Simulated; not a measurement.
# Ba2Ti2O6, r2SCAN +U: a self-consistent calculation at fixed positions

Program: an electronic-structure code (development build), plane waves with its own PAW datasets. The cell matches entry 9014668 of the Crystallography Open Database, at 0.986 times its volume per atom.

## Input

Lengths are in Å, energies in eV and positions fractional. Keys for the starting density, mixing and convergence are left out.

```yaml
crystal:
  lattice:
    - [3.98036238, 0.0, 0.0]
    - [0.0, 7.96072476, 0.0]
    - [0.0, 0.0, 4.00365449]
  atoms:
    - { symbol: Ba, position: [0.0, 0.0, 0.0] }
    - { symbol: Ba, position: [0.0, 0.5, 0.0] }
    - { symbol: Ti, position: [0.5, 0.25, 0.5021] }
    - { symbol: Ti, position: [0.5, 0.75, 0.5021] }
    - { symbol: O, position: [0.5, 0.25, 0.9847] }
    - { symbol: O, position: [0.5, 0.75, 0.9847] }
    - { symbol: O, position: [0.5, 0.0, 0.513] }
    - { symbol: O, position: [0.5, 0.5, 0.513] }
    - { symbol: O, position: [0.0, 0.25, 0.513] }
    - { symbol: O, position: [0.0, 0.75, 0.513] }
kpoints:
  mp_grid: { grid: [5, 3, 5], shift: [0.0, 0.5, 0.0] }
magnetization:
  spin_polarized: false
scf:
  occupations: { method: gaussian, width: 0.1431 }
hamiltonian:
  pseudopotentials: { kind: paw }
  xc: r2scan
  hubbard:
    projectors: all-electron-ortho-atomic
    sites: [{ species: Ti, l: d, u_eff: 2.64 }]
basis:
  ecutwfc: 500
```

## Result

- Free energy: -20362.9793 eV per cell, -2036.2979 eV per atom (its zero depends on the PAW datasets)
- Energy extrapolated to zero smearing: -20362.9793 eV per cell
- Valence electrons: 80
- k-points at the start of the run: 18
- Spin: not polarised

Electrons near each atom are the smooth valence density's integral over a sphere (radii in Å: Ba 1.40, Ti 1.40, O 0.95). The spheres may overlap, only waves up to 11 Å⁻¹ are summed, and the values aren't ionic charges.

| Atom | Electrons |
|---|---|
| Ba 1 | 7.45 |
| Ba 2 | 7.45 |
| Ti 3 | 11.64 |
| Ti 4 | 11.64 |
| O 5 | 5.77 |
| O 6 | 5.77 |
| O 7 | 5.77 |
| O 8 | 5.77 |
| O 9 | 5.77 |
| O 10 | 5.77 |

Eigenvalues of the Hubbard occupation matrices (for one spin):

- Ti 3 3d: 0.17 0.17 0.17 0.28 0.28
- Ti 4 3d: 0.17 0.17 0.17 0.28 0.28

Long-wave Fourier components of the smooth valence density, as its integral over the cell times exp(-iG·r), in electrons:

| h k l | d, Å | Re | Im |
|---|---|---|---|
| 0 0 1 | 4.004 | -16.9 | 2.97 |
| 0 2 0 | 3.980 | -16.9 | 0.00 |
| 1 0 0 | 3.980 | -16.9 | 0.00 |
| 0 2 1 | 2.823 | 10.8 | -1.05 |
| 0 2 -1 | 2.823 | 10.8 | 1.05 |
| 1 0 1 | 2.823 | 10.8 | -1.05 |
| 1 0 -1 | 2.823 | 10.8 | 1.05 |
| 1 2 0 | 2.814 | 10.7 | 0.00 |
| 1 -2 0 | 2.814 | 10.7 | 0.00 |
| 1 2 1 | 2.303 | 14.2 | -0.32 |
| 1 2 -1 | 2.303 | 14.2 | 0.32 |
| 1 -2 1 | 2.303 | 14.2 | -0.32 |
| 1 -2 -1 | 2.303 | 14.2 | 0.32 |
| 0 0 2 | 2.002 | 29.5 | -1.05 |

This state isn't known to be the ground state.
